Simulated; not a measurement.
# Ag3Nb, a composed functional: a self-consistent calculation at fixed positions

Program: an electronic-structure code (development build), plane waves with its own PAW datasets. The cell is a known structure type with other elements put in, at an estimated volume. It was generated, and needn't be a real material.

## Input

Lengths are in Å, energies in eV and positions fractional. Keys for the starting density, mixing and convergence are left out.

```yaml
crystal:
  lattice:
    - [3.8551016, 0.0, 0.0]
    - [0.0, 3.8551016, 0.0]
    - [0.0, 0.0, 3.8551016]
  atoms:
    - { symbol: Ag, position: [0.0, 0.5, 0.5] }
    - { symbol: Ag, position: [0.5, 0.0, 0.5] }
    - { symbol: Ag, position: [0.5, 0.5, 0.0] }
    - { symbol: Nb, position: [0.0, 0.0, 0.0] }
kpoints:
  mp_grid: { grid: [5, 5, 5], shift: [0.5, 0.5, 0.5] }
magnetization:
  spin_polarized: false
scf:
  occupations: { method: fermi_dirac, width: 0.0201 }
  lower_state_search: "off"
hamiltonian:
  pseudopotentials: { kind: paw }
  xc: { exchange: { b88: 0.3, rpw86: 0.7 }, correlation: pbe }
basis:
  ecutwfc: 420
```

## Result

- Free energy: -27464.6695 eV per cell, -6866.1674 eV per atom (its zero depends on the PAW datasets)
- Energy extrapolated to zero smearing: -27464.6640 eV per cell
- Valence electrons: 70
- k-points at the start of the run: 10
- Spin: not polarised

Electrons near each atom are the smooth valence density's integral over a sphere (radii in Å: Ag 1.40, Nb 1.40). The spheres may overlap, only waves up to 11 Å⁻¹ are summed, and the values aren't ionic charges.

| Atom | Electrons |
|---|---|
| Ag 1 | 18.60 |
| Ag 2 | 18.60 |
| Ag 3 | 18.60 |
| Nb 4 | 11.57 |

Long-wave Fourier components of the smooth valence density, as its integral over the cell times exp(-iG·r), in electrons:

| h k l | d, Å | Re | Im |
|---|---|---|---|
| 0 0 1 | 3.855 | -6.08 | 0.00 |
| 0 1 0 | 3.855 | -6.08 | 0.00 |
| 1 0 0 | 3.855 | -6.08 | 0.00 |
| 0 1 1 | 2.726 | -5.65 | 0.00 |
| 0 1 -1 | 2.726 | -5.65 | 0.00 |
| 1 0 1 | 2.726 | -5.65 | 0.00 |
| 1 0 -1 | 2.726 | -5.65 | 0.00 |
| 1 1 0 | 2.726 | -5.65 | 0.00 |
| 1 -1 0 | 2.726 | -5.65 | 0.00 |
| 1 1 1 | 2.226 | 33.0 | 0.00 |
| 1 1 -1 | 2.226 | 33.0 | 0.00 |
| 1 -1 1 | 2.226 | 33.0 | 0.00 |
| 1 -1 -1 | 2.226 | 33.0 | 0.00 |
| 0 0 2 | 1.928 | 27.2 | 0.00 |

This state isn't known to be the ground state.
